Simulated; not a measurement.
# O6Cr2, PBE: a self-consistent calculation at fixed positions

Program: an electronic-structure code (development build), plane waves with its own PAW datasets. The cell is strained, with displaced atoms. It was generated, and needn't be a real material.

## Input

Lengths are in Å, energies in eV and positions fractional. Keys for the starting density, mixing and convergence are left out.

```yaml
crystal:
  lattice:
    - [2.46076983, 4.2643318, -0.03538831]
    - [2.38750735, -4.22332981, -0.0018142]
    - [0.04461349, 0.02253314, -5.7398372]
  atoms:
    - { symbol: O, position: [0.10835812, 0.42673735, 0.7665808] }
    - { symbol: O, position: [0.44403652, 0.14992453, 0.27496227] }
    - { symbol: Cr, position: [0.90698411, 0.10381899, 0.72907148] }
    - { symbol: Cr, position: [0.08659661, 0.87576076, 0.25059442] }
    - { symbol: O, position: [0.89163022, 0.88570359, 0.9893629] }
    - { symbol: O, position: [0.89392559, 0.87451761, 0.48978767] }
    - { symbol: O, position: [0.64480411, 0.19799468, 0.7512951] }
    - { symbol: O, position: [0.18517818, 0.65672034, 0.26786248] }
kpoints:
  mp_grid: { grid: [4, 4, 3], shift: [0.5, 0.0, 0.0] }
magnetization:
  spin_polarized: false
scf:
  occupations: { method: fermi_dirac }
  lower_state_search: "off"
hamiltonian:
  pseudopotentials: { kind: paw }
  xc: pbe
basis:
  ecutwfc: 420
```

## Result

- Free energy: -10153.0002 eV per cell, -1269.1250 eV per atom (its zero depends on the PAW datasets)
- Energy extrapolated to zero smearing: -10153.0001 eV per cell
- Valence electrons: 64
- k-points at the start of the run: 24
- Spin: not polarised

Electrons near each atom are the smooth valence density's integral over a sphere (radii in Å: O 0.95, Cr 1.40). The spheres may overlap, only waves up to 11 Å⁻¹ are summed, and the values aren't ionic charges.

| Atom | Electrons |
|---|---|
| O 1 | 6.13 |
| O 2 | 5.67 |
| Cr 3 | 17.54 |
| Cr 4 | 17.89 |
| O 5 | 5.69 |
| O 6 | 5.84 |
| O 7 | 5.69 |
| O 8 | 6.15 |

Long-wave Fourier components of the smooth valence density, as its integral over the cell times exp(-iG·r), in electrons:

| h k l | d, Å | Re | Im |
|---|---|---|---|
| 0 0 1 | 5.739 | -2.45 | -0.04 |
| 1 -1 0 | 4.243 | 3.11 | -2.26 |
| 1 0 0 | 4.240 | 24.4 | 1.24 |
| 0 1 0 | 4.179 | 21.2 | 1.07 |
| 1 0 1 | 3.439 | -17.7 | 2.88 |
| 1 -1 1 | 3.425 | -25.2 | 0.55 |
| 1 -1 -1 | 3.400 | 25.3 | 0.06 |
| 0 1 1 | 3.393 | 18.1 | -1.68 |
| 1 0 -1 | 3.383 | 16.9 | -3.17 |
| 0 1 -1 | 3.363 | -20.8 | 2.46 |
| 0 0 2 | 2.870 | -25.7 | 2.16 |
| 2 -1 0 | 2.462 | 4.85 | 13.3 |
| 1 -2 0 | 2.425 | 3.14 | -12.4 |
| 1 1 0 | 2.424 | 14.0 | 17.8 |

This state isn't known to be the ground state.
